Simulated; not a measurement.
# SbTm, PBE: a self-consistent calculation at fixed positions

Program: an electronic-structure code (development build), plane waves with its own PAW datasets. The cell is disordered. It was generated, and needn't be a real material.

## Input

Lengths are in Å, energies in eV and positions fractional. Keys for the starting density, mixing and convergence are left out.

```yaml
crystal:
  lattice:
    - [4.513623, -0.357523, -0.270712]
    - [-0.459784, 3.424036, 0.107816]
    - [-0.578317, 0.201012, 3.954907]
  atoms:
    - { symbol: Sb, position: [0.97992, 0.402056, 0.512475] }
    - { symbol: Tm, position: [0.490807, 0.982758, 0.942889] }
kpoints:
  mp_grid: { grid: [4, 5, 5], shift: [0.0, 0.0, 0.0] }
magnetization:
  spin_polarized: false
scf:
  occupations: { method: fermi_dirac }
  lower_state_search: "off"
hamiltonian:
  pseudopotentials: { kind: paw }
  xc: pbe
basis:
  ecutwfc: 420
```

## Result

- Free energy: -19397.2769 eV per cell, -9698.6384 eV per atom (its zero depends on the PAW datasets)
- Energy extrapolated to zero smearing: -19397.0918 eV per cell
- Valence electrons: 38
- k-points at the start of the run: 51
- Spin: not polarised

Electrons near each atom are the smooth valence density's integral over a sphere (radii in Å: Sb 1.40, Tm 1.40). The spheres may overlap, only waves up to 11 Å⁻¹ are summed, and the values aren't ionic charges.

| Atom | Electrons |
|---|---|
| Sb 1 | 13.18 |
| Tm 2 | 20.83 |

Long-wave Fourier components of the smooth valence density, as its integral over the cell times exp(-iG·r), in electrons:

| h k l | d, Å | Re | Im |
|---|---|---|---|
| 1 0 0 | 4.351 | -7.28 | 0.36 |
| 0 0 1 | 3.909 | 6.04 | 7.17 |
| 0 1 0 | 3.372 | 8.67 | -3.88 |
| 1 0 -1 | 3.230 | -24.9 | 2.97 |
| 1 -1 0 | 2.963 | -23.5 | 4.94 |
| 1 0 1 | 2.666 | -21.2 | -6.32 |
| 0 1 1 | 2.630 | 19.8 | 10.6 |
| 1 -1 -1 | 2.599 | -6.13 | 2.65 |
| 0 1 -1 | 2.482 | 19.3 | 1.27 |
| 1 1 0 | 2.442 | -19.0 | -7.16 |
| 1 -1 1 | 2.179 | -6.72 | -7.29 |
| 2 0 0 | 2.175 | 18.6 | 3.03 |
| 1 1 -1 | 2.134 | -7.98 | 6.96 |
| 2 0 -1 | 2.077 | 6.11 | -4.85 |

This state isn't known to be the ground state.
